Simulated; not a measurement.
# HfTm, PBE: a self-consistent calculation at fixed positions

Program: an electronic-structure code (development build), plane waves with its own PAW datasets. The cell is a known structure type with other elements put in, at an estimated volume. It was generated, and needn't be a real material.

## Input

Lengths are in Å, energies in eV and positions fractional. Keys for the starting density, mixing and convergence are left out.

```yaml
crystal:
  lattice:
    - [3.282091, 0.0, 0.0]
    - [0.0, 3.282091, 0.0]
    - [0.0, 0.0, 4.695427]
  atoms:
    - { symbol: Hf, position: [0.0, 0.0, 0.0] }
    - { symbol: Tm, position: [0.5, 0.5, 0.5] }
kpoints:
  mp_grid: { grid: [6, 6, 4], shift: [0.5, 0.5, 0.5] }
magnetization:
  spin_polarized: false
scf:
  occupations: { method: fermi_dirac }
  lower_state_search: "off"
hamiltonian:
  pseudopotentials: { kind: paw }
  xc: pbe
basis:
  ecutwfc: 420
```

## Result

- Free energy: -28632.3939 eV per cell, -14316.1970 eV per atom (its zero depends on the PAW datasets)
- Energy extrapolated to zero smearing: -28632.2390 eV per cell
- Valence electrons: 49
- k-points at the start of the run: 12
- Spin: not polarised

Electrons near each atom are the smooth valence density's integral over a sphere (radii in Å: Hf 1.40, Tm 1.40). The spheres may overlap, only waves up to 11 Å⁻¹ are summed, and the values aren't ionic charges.

| Atom | Electrons |
|---|---|
| Hf 1 | 23.84 |
| Tm 2 | 21.01 |

Long-wave Fourier components of the smooth valence density, as its integral over the cell times exp(-iG·r), in electrons:

| h k l | d, Å | Re | Im |
|---|---|---|---|
| 0 0 1 | 4.695 | 2.40 | 0.00 |
| 0 1 0 | 3.282 | 1.75 | 0.00 |
| 1 0 0 | 3.282 | 1.75 | 0.00 |
| 0 1 1 | 2.690 | 30.7 | 0.00 |
| 0 1 -1 | 2.690 | 30.7 | 0.00 |
| 1 0 1 | 2.690 | 30.7 | 0.00 |
| 1 0 -1 | 2.690 | 30.7 | 0.00 |
| 0 0 2 | 2.348 | 27.7 | 0.00 |
| 1 1 0 | 2.321 | 27.4 | 0.00 |
| 1 -1 0 | 2.321 | 27.4 | 0.00 |
| 1 1 1 | 2.080 | 0.60 | 0.00 |
| 1 1 -1 | 2.080 | 0.60 | 0.00 |
| 1 -1 1 | 2.080 | 0.60 | 0.00 |
| 1 -1 -1 | 2.080 | 0.60 | 0.00 |

This state isn't known to be the ground state.
